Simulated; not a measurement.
# As2Ag6Se6, a composed functional: a self-consistent calculation at fixed positions

Program: an electronic-structure code (development build), plane waves with its own PAW datasets. The cell is disordered. It was generated, and needn't be a real material.

## Input

Lengths are in Å, energies in eV and positions fractional. Keys for the starting density, mixing and convergence are left out.

```yaml
crystal:
  lattice:
    - [5.321611, -0.425208, -1.874673]
    - [2.476576, 7.65553, -0.832564]
    - [0.07179, 0.953466, 8.292921]
  atoms:
    - { symbol: As, position: [0.500874, 0.584074, 0.106867] }
    - { symbol: As, position: [0.167922, 0.136836, 0.542531] }
    - { symbol: Ag, position: [0.818763, 0.908217, 0.442242] }
    - { symbol: Ag, position: [0.585033, 0.951595, 0.0411] }
    - { symbol: Ag, position: [0.890867, 0.233808, 0.113423] }
    - { symbol: Ag, position: [0.455666, 0.271875, 0.271759] }
    - { symbol: Ag, position: [0.24347, 0.635595, 0.731453] }
    - { symbol: Ag, position: [0.261226, 0.855043, 0.28624] }
    - { symbol: Se, position: [0.136285, 0.24682, 0.852569] }
    - { symbol: Se, position: [0.039273, 0.926054, 0.908743] }
    - { symbol: Se, position: [0.707298, 0.490871, 0.624635] }
    - { symbol: Se, position: [0.585321, 0.849832, 0.699981] }
    - { symbol: Se, position: [0.936823, 0.56146, 0.976729] }
    - { symbol: Se, position: [0.067514, 0.476347, 0.409662] }
kpoints:
  mp_grid: { grid: [4, 3, 3], shift: [0.0, 0.0, 0.5] }
magnetization:
  spin_polarized: false
scf:
  occupations: { method: fermi_dirac }
  lower_state_search: "off"
hamiltonian:
  pseudopotentials: { kind: paw }
  xc: { exchange: { b88: 0.26, rpbe: 0.74 }, correlation: pbe }
basis:
  ecutwfc: 420
```

## Result

- Free energy: -88187.2649 eV per cell, -6299.0904 eV per atom (its zero depends on the PAW datasets)
- Energy extrapolated to zero smearing: -88187.1368 eV per cell
- Valence electrons: 240
- k-points at the start of the run: 19
- Spin: not polarised

Electrons near each atom are the smooth valence density's integral over a sphere (radii in Å: As 1.40, Ag 1.40, Se 1.40). The spheres may overlap, only waves up to 11 Å⁻¹ are summed, and the values aren't ionic charges.

| Atom | Electrons |
|---|---|
| As 1 | 13.60 |
| As 2 | 13.61 |
| Ag 3 | 17.83 |
| Ag 4 | 17.83 |
| Ag 5 | 17.84 |
| Ag 6 | 17.80 |
| Ag 7 | 17.83 |
| Ag 8 | 17.81 |
| Se 9 | 14.72 |
| Se 10 | 14.72 |
| Se 11 | 14.66 |
| Se 12 | 14.76 |
| Se 13 | 14.70 |
| Se 14 | 14.69 |

Long-wave Fourier components of the smooth valence density, as its integral over the cell times exp(-iG·r), in electrons:

| h k l | d, Å | Re | Im |
|---|---|---|---|
| 0 0 1 | 7.842 | 11.4 | -5.72 |
| 0 1 0 | 7.791 | 6.25 | 9.99 |
| 0 1 1 | 5.825 | -17.3 | -11.8 |
| 0 1 -1 | 5.270 | 22.4 | 5.98 |
| 1 0 -1 | 5.196 | -2.61 | -7.23 |
| 1 0 0 | 5.145 | 14.8 | -8.39 |
| 1 1 0 | 4.949 | -10.2 | -14.6 |
| 1 1 -1 | 4.801 | -6.52 | 2.86 |
| 1 -1 -1 | 3.963 | -1.93 | -2.57 |
| 0 0 2 | 3.921 | 5.53 | -3.72 |
| 0 2 0 | 3.896 | 12.3 | 18.8 |
| 1 -1 0 | 3.845 | -0.81 | 20.0 |
| 1 0 -2 | 3.811 | 4.61 | -5.74 |
| 1 1 1 | 3.758 | 20.3 | -20.6 |

This state isn't known to be the ground state.
